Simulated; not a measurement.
# SnAs2S6K, r2SCAN: a self-consistent calculation at fixed positions

Program: an electronic-structure code (development build), plane waves with its own PAW datasets. The cell is a crystal's, with a point defect. It was generated, and needn't be a real material.

## Input

Lengths are in Å, energies in eV and positions fractional. Keys for the starting density, mixing and convergence are left out.

```yaml
crystal:
  lattice:
    - [3.262929, 5.815589, -0.043113]
    - [-3.394072, 5.891304, 0.059397]
    - [-0.109942, 0.010083, 7.078426]
  atoms:
    - { symbol: Sn, position: [0.012384, 0.999074, 0.008613] }
    - { symbol: As, position: [0.328547, 0.346528, 0.049953] }
    - { symbol: As, position: [0.682324, 0.666206, 0.916854] }
    - { symbol: S, position: [0.11724, 0.231234, 0.215211] }
    - { symbol: S, position: [0.602628, 0.166153, 0.203209] }
    - { symbol: S, position: [0.222462, 0.631968, 0.220108] }
    - { symbol: S, position: [0.871273, 0.818531, 0.784601] }
    - { symbol: S, position: [0.315019, 0.897886, 0.732719] }
    - { symbol: S, position: [0.788442, 0.346344, 0.784225] }
    - { symbol: K, position: [0.335185, 0.312151, 0.608375] }
kpoints:
  mp_grid: { grid: [3, 3, 3], shift: [0.0, 0.5, 0.0] }
magnetization:
  spin_polarized: false
scf:
  occupations: { method: fermi_dirac }
  lower_state_search: "off"
hamiltonian:
  pseudopotentials: { kind: paw }
  xc: r2scan
total_charge: 2
basis:
  ecutwfc: 500
```

## Result

- Free energy: -22754.1649 eV per cell, -2275.4165 eV per atom (its zero depends on the PAW datasets)
- Energy extrapolated to zero smearing: -22754.0138 eV per cell
- Valence electrons: 87
- k-points at the start of the run: 14
- Spin: not polarised

Electrons near each atom are the smooth valence density's integral over a sphere (radii in Å: Sn 1.40, As 1.40, S 1.32, K 1.40). The spheres may overlap, only waves up to 11 Å⁻¹ are summed, and the values aren't ionic charges.

| Atom | Electrons |
|---|---|
| Sn 1 | 12.12 |
| As 2 | 14.79 |
| As 3 | 14.04 |
| S 4 | 5.16 |
| S 5 | 5.55 |
| S 6 | 5.28 |
| S 7 | 5.23 |
| S 8 | 5.02 |
| S 9 | 5.26 |
| K 10 | 7.81 |

Long-wave Fourier components of the smooth valence density, as its integral over the cell times exp(-iG·r), in electrons:

| h k l | d, Å | Re | Im |
|---|---|---|---|
| 0 0 1 | 7.076 | 36.1 | 7.00 |
| 1 1 0 | 5.852 | -3.23 | 6.88 |
| 0 1 0 | 5.841 | -2.48 | -8.26 |
| 1 0 0 | 5.729 | -0.80 | -8.15 |
| 0 1 1 | 4.568 | -11.3 | 2.75 |
| 1 1 1 | 4.515 | 14.3 | -4.73 |
| 1 0 -1 | 4.509 | 16.6 | 5.97 |
| 1 1 -1 | 4.505 | -9.37 | 1.92 |
| 0 1 -1 | 4.443 | 11.7 | 2.89 |
| 1 0 1 | 4.398 | -8.27 | 2.38 |
| 0 0 2 | 3.538 | 6.96 | -5.77 |
| 1 2 0 | 3.399 | 28.6 | -1.35 |
| 2 1 0 | 3.333 | 29.6 | -4.13 |
| 1 -1 0 | 3.327 | 29.5 | -2.55 |

This state isn't known to be the ground state.
